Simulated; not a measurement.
# Ga4F8Ca2, PBE: a self-consistent calculation at fixed positions

Program: an electronic-structure code (development build), plane waves with its own PAW datasets. The cell is a known structure type with other elements put in, then strained and with its atoms displaced. It was generated, and needn't be a real material.

## Input

Lengths are in Å, energies in eV and positions fractional. Keys for the starting density, mixing and convergence are left out.

```yaml
crystal:
  lattice:
    - [2.689689, 4.638776, -0.039332]
    - [2.620269, -4.598513, -0.014165]
    - [0.092342, 0.025195, -9.399341]
  atoms:
    - { symbol: Ga, position: [0.271593, 0.72791, 0.013979] }
    - { symbol: Ga, position: [0.790512, 0.272903, 0.02336] }
    - { symbol: Ga, position: [0.773242, 0.27831, 0.488067] }
    - { symbol: Ga, position: [0.219915, 0.752315, 0.504167] }
    - { symbol: F, position: [0.470573, 0.983184, 0.669222] }
    - { symbol: F, position: [0.00575, 0.534574, 0.838832] }
    - { symbol: F, position: [0.458358, 0.992042, 0.342526] }
    - { symbol: F, position: [0.953299, 0.469219, 0.174919] }
    - { symbol: F, position: [0.640222, 0.823084, 0.983488] }
    - { symbol: F, position: [0.363404, 0.160657, 0.977225] }
    - { symbol: F, position: [0.828759, 0.602079, 0.501478] }
    - { symbol: F, position: [0.097493, 0.287399, 0.486587] }
    - { symbol: Ca, position: [0.402686, 0.443143, 0.761701] }
    - { symbol: Ca, position: [0.543189, 0.502056, 0.274925] }
kpoints:
  mp_grid: { grid: [4, 4, 2], shift: [0.5, 0.5, 0.5] }
magnetization:
  spin_polarized: false
scf:
  occupations: { method: fermi_dirac }
  lower_state_search: "off"
hamiltonian:
  pseudopotentials: { kind: paw }
  xc: pbe
basis:
  ecutwfc: 420
```

## Result

- Free energy: -25229.9330 eV per cell, -1802.1381 eV per atom (its zero depends on the PAW datasets)
- Energy extrapolated to zero smearing: -25229.8781 eV per cell
- Valence electrons: 128
- k-points at the start of the run: 16
- Spin: not polarised

Electrons near each atom are the smooth valence density's integral over a sphere (radii in Å: Ga 1.40, F 0.96, Ca 1.40). The spheres may overlap, only waves up to 11 Å⁻¹ are summed, and the values aren't ionic charges.

| Atom | Electrons |
|---|---|
| Ga 1 | 12.56 |
| Ga 2 | 12.72 |
| Ga 3 | 14.09 |
| Ga 4 | 12.62 |
| F 5 | 6.68 |
| F 6 | 6.70 |
| F 7 | 6.72 |
| F 8 | 6.81 |
| F 9 | 6.76 |
| F 10 | 6.70 |
| F 11 | 6.96 |
| F 12 | 6.79 |
| Ca 13 | 8.27 |
| Ca 14 | 8.35 |

Long-wave Fourier components of the smooth valence density, as its integral over the cell times exp(-iG·r), in electrons:

| h k l | d, Å | Re | Im |
|---|---|---|---|
| 0 0 1 | 9.398 | -1.25 | -2.25 |
| 0 0 2 | 4.699 | 41.0 | 4.39 |
| 1 0 0 | 4.633 | -8.31 | -1.76 |
| 1 -1 0 | 4.618 | -46.0 | -2.57 |
| 0 1 0 | 4.573 | -18.9 | -3.26 |
| 1 0 1 | 4.189 | 3.60 | -1.61 |
| 1 -1 1 | 4.153 | -1.23 | 10.2 |
| 1 -1 -1 | 4.136 | 3.81 | 3.68 |
| 0 1 1 | 4.136 | -2.71 | 4.16 |
| 1 0 -1 | 4.123 | -13.7 | 0.47 |
| 0 1 -1 | 4.089 | 1.36 | -0.21 |
| 1 0 2 | 3.332 | 16.1 | 0.05 |
| 1 -1 2 | 3.302 | -28.1 | 9.10 |
| 0 1 2 | 3.301 | 7.92 | -0.78 |

This state isn't known to be the ground state.
